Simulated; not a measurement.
# B2Ir4, a composed functional: a self-consistent calculation at fixed positions

Program: an electronic-structure code (development build), plane waves with its own PAW datasets. The cell is a known structure type with other elements put in, at an estimated volume. It was generated, and needn't be a real material.

## Input

Lengths are in Å, energies in eV and positions fractional. Keys for the starting density, mixing and convergence are left out.

```yaml
crystal:
  lattice:
    - [4.32426541, 0.0, 0.0]
    - [0.0, 4.32426541, 0.0]
    - [0.0, 0.0, 2.75406503]
  atoms:
    - { symbol: B, position: [0.0, 0.0, 0.0] }
    - { symbol: B, position: [0.5, 0.5, 0.5] }
    - { symbol: Ir, position: [0.3053, 0.3053, 0.0] }
    - { symbol: Ir, position: [0.1947, 0.8053, 0.5] }
    - { symbol: Ir, position: [0.6947, 0.6947, 0.0] }
    - { symbol: Ir, position: [0.8053, 0.1947, 0.5] }
kpoints:
  mp_grid: { grid: [4, 4, 6], shift: [0.5, 0.5, 0.0] }
magnetization:
  spin_polarized: false
scf:
  occupations: { method: fermi_dirac }
  lower_state_search: "off"
hamiltonian:
  pseudopotentials: { kind: paw }
  xc: { exchange: r2scan, correlation: pbe }
basis:
  ecutwfc: 500
```

## Result

- Free energy: -48084.4366 eV per cell, -8014.0728 eV per atom (its zero depends on the PAW datasets)
- Energy extrapolated to zero smearing: -48084.3958 eV per cell
- Valence electrons: 74
- k-points at the start of the run: 12
- Spin: not polarised

Electrons near each atom are the smooth valence density's integral over a sphere (radii in Å: B 1.15, Ir 1.40). The spheres may overlap, only waves up to 11 Å⁻¹ are summed, and the values aren't ionic charges.

| Atom | Electrons |
|---|---|
| B 1 | 6.32 |
| B 2 | 6.32 |
| Ir 3 | 17.88 |
| Ir 4 | 17.88 |
| Ir 5 | 17.88 |
| Ir 6 | 17.88 |

Long-wave Fourier components of the smooth valence density, as its integral over the cell times exp(-iG·r), in electrons:

| h k l | d, Å | Re | Im |
|---|---|---|---|
| 1 1 0 | 3.058 | 7.86 | 0.00 |
| 1 -1 0 | 3.058 | 7.86 | 0.00 |
| 0 1 1 | 2.323 | -8.05 | 0.00 |
| 0 1 -1 | 2.323 | -8.05 | 0.00 |
| 1 0 1 | 2.323 | -8.05 | 0.00 |
| 1 0 -1 | 2.323 | -8.05 | 0.00 |
| 0 2 0 | 2.162 | -18.5 | 0.00 |
| 2 0 0 | 2.162 | -18.5 | 0.00 |
| 1 1 1 | 2.046 | -21.2 | 0.00 |
| 1 1 -1 | 2.046 | -21.2 | 0.00 |
| 1 -1 1 | 2.046 | 21.2 | 0.00 |
| 1 -1 -1 | 2.046 | 21.2 | 0.00 |
| 1 2 0 | 1.934 | 13.1 | 0.00 |
| 1 -2 0 | 1.934 | -13.1 | 0.00 |

This state isn't known to be the ground state.
